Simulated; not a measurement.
# SmCl2, r2SCAN +U with spin-orbit coupling: a self-consistent calculation at fixed positions

Program: an electronic-structure code (development build), plane waves with its own PAW datasets. The cell is a known structure type with other elements put in, at an estimated volume, with no exact symmetry. It was generated, and needn't be a real material.

## Input

Lengths are in Å, energies in eV and positions fractional. Keys for the starting density, mixing and convergence are left out.

```yaml
crystal:
  lattice:
    - [0.0, 3.47600508, 3.47600508]
    - [3.47600508, 0.0, 3.47600508]
    - [3.47600508, 3.47600508, 0.0]
  atoms:
    - { symbol: Sm, position: [0.000812496, 0.001578873, 0.001506687] }
    - { symbol: Cl, position: [0.257406766, 0.248245875, 0.24760802] }
    - { symbol: Cl, position: [0.744270974, 0.743819037, 0.757618955] }
kpoints:
  mp_grid: { grid: [5, 5, 5], shift: [0.0, 0.0, 0.0] }
magnetization:
  noncollinear: true
  spin_orbit: true
scf:
  occupations: { method: fermi_dirac, width: 0.0302 }
hamiltonian:
  pseudopotentials: { kind: paw_fr }
  xc: r2scan
  hubbard:
    projectors: all-electron-ortho-atomic
    sites: [{ species: Sm, l: f, u: 5.89, j: 0.6 }]
basis:
  ecutwfc: 500
```

## Result

- Free energy: -10411.0966 eV per cell, -3470.3655 eV per atom (its zero depends on the PAW datasets)
- Energy extrapolated to zero smearing: -10411.0966 eV per cell
- Valence electrons: 30
- k-points at the start of the run: 63
- Spin: spinor wavefunctions, with every site's spin moment under 0.01 μB

Electrons near each atom are the smooth valence density's integral over a sphere (radii in Å: Sm 1.40, Cl 1.28). The spheres may overlap, only waves up to 11 Å⁻¹ are summed, and the values aren't ionic charges.

| Atom | Electrons |
|---|---|
| Sm 1 | 13.72 |
| Cl 2 | 6.28 |
| Cl 3 | 6.28 |

Eigenvalues of the Hubbard occupation matrices (spin and orbital together):

- Sm 1 4f: 0.00 0.00 0.00 0.00 0.00 0.00 0.01 0.01 1.00 1.00 1.00 1.00 1.00 1.00

Long-wave Fourier components of the smooth valence density, as its integral over the cell times exp(-iG·r), in electrons:

| h k l | d, Å | Re | Im |
|---|---|---|---|
| 0 1 0 | 4.014 | 10.9 | -0.11 |
| 1 0 0 | 4.014 | 10.6 | -0.05 |
| 0 0 1 | 4.014 | 11.3 | -0.11 |
| 1 1 1 | 4.014 | 11.2 | -0.27 |
| 0 1 1 | 3.476 | 1.45 | -0.27 |
| 1 0 1 | 3.476 | 1.45 | 0.04 |
| 1 1 0 | 3.476 | 1.46 | -0.32 |
| 1 -1 0 | 2.458 | 12.2 | -0.12 |
| 0 1 -1 | 2.458 | 12.2 | 0.20 |
| 1 0 -1 | 2.458 | 12.2 | 0.09 |
| 1 1 2 | 2.458 | 12.2 | -0.31 |
| 1 2 1 | 2.458 | 12.2 | -0.11 |
| 2 1 1 | 2.458 | 12.1 | -0.22 |
| 0 1 2 | 2.096 | 5.58 | -0.17 |

A later search on this cell and these settings reached a state 1207 meV per atom lower, so the state above isn't the ground state. An open f shell has many self-consistent states, and a run often ends in a higher one.
